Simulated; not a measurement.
# Se7KP2Sn, BLYP: a self-consistent calculation at fixed positions

Program: an electronic-structure code (development build), plane waves with its own PAW datasets. The cell is a known structure type with other elements put in, at an estimated volume. It was generated, and needn't be a real material.

## Input

Lengths are in Å, energies in eV and positions fractional. Keys for the starting density, mixing and convergence are left out.

```yaml
crystal:
  lattice:
    - [4.520529, 5.149692, 0.0]
    - [4.520529, -5.149692, 0.0]
    - [1.010111, 0.0, -6.446049]
  atoms:
    - { symbol: Se, position: [0.7083, 0.6281, 0.296] }
    - { symbol: Se, position: [0.3719, 0.2917, 0.704] }
    - { symbol: Se, position: [0.8905, 0.5137, 0.824] }
    - { symbol: Se, position: [0.4863, 0.1095, 0.176] }
    - { symbol: K, position: [0.916, 0.084, 0.5] }
    - { symbol: P, position: [0.9627, 0.6395, 0.0868] }
    - { symbol: P, position: [0.3605, 0.0373, 0.9132] }
    - { symbol: Sn, position: [0.5, 0.5, 0.0] }
    - { symbol: Se, position: [0.0375, 0.9625, 0.0] }
    - { symbol: Se, position: [0.1772, 0.5294, 0.2538] }
    - { symbol: Se, position: [0.4706, 0.8228, 0.7462] }
kpoints:
  mp_grid: { grid: [3, 3, 3], shift: [0.0, 0.0, 0.0] }
magnetization:
  spin_polarized: false
scf:
  occupations: { method: fermi_dirac, width: 0.0152 }
  lower_state_search: "off"
hamiltonian:
  pseudopotentials: { kind: paw }
  xc: blyp
total_charge: -1
basis:
  ecutwfc: 420
```

## Result

- Free energy: -47458.1921 eV per cell, -4314.3811 eV per atom (its zero depends on the PAW datasets)
- Energy extrapolated to zero smearing: -47458.1921 eV per cell
- Valence electrons: 146
- k-points at the start of the run: 10
- Spin: not polarised

Electrons near each atom are the smooth valence density's integral over a sphere (radii in Å: Se 1.40, K 1.40, P 1.39, Sn 1.40). The spheres may overlap, only waves up to 11 Å⁻¹ are summed, and the values aren't ionic charges.

| Atom | Electrons |
|---|---|
| Se 1 | 15.33 |
| Se 2 | 15.33 |
| Se 3 | 15.31 |
| Se 4 | 15.31 |
| K 5 | 7.81 |
| P 6 | 5.69 |
| P 7 | 5.69 |
| Sn 8 | 12.43 |
| Se 9 | 15.32 |
| Se 10 | 15.32 |
| Se 11 | 15.32 |

Long-wave Fourier components of the smooth valence density, as its integral over the cell times exp(-iG·r), in electrons:

| h k l | d, Å | Re | Im |
|---|---|---|---|
| 0 1 0 | 6.748 | -15.3 | 5.92 |
| 1 0 0 | 6.748 | -15.3 | -5.92 |
| 0 0 1 | 6.446 | 29.8 | 0.00 |
| 1 -1 0 | 5.150 | 11.7 | -16.9 |
| 0 1 1 | 4.960 | 4.95 | 11.6 |
| 1 0 1 | 4.960 | 4.95 | -11.6 |
| 1 1 0 | 4.466 | -17.4 | 0.00 |
| 0 1 -1 | 4.411 | -5.11 | -0.94 |
| 1 0 -1 | 4.411 | -5.11 | 0.94 |
| 1 -1 1 | 4.023 | 2.11 | -20.2 |
| 1 -1 -1 | 4.023 | 2.11 | -20.2 |
| 1 1 1 | 3.970 | 25.3 | 0.00 |
| 1 1 -1 | 3.431 | -9.20 | 0.00 |
| 0 2 0 | 3.374 | 30.5 | -16.7 |

This state isn't known to be the ground state.
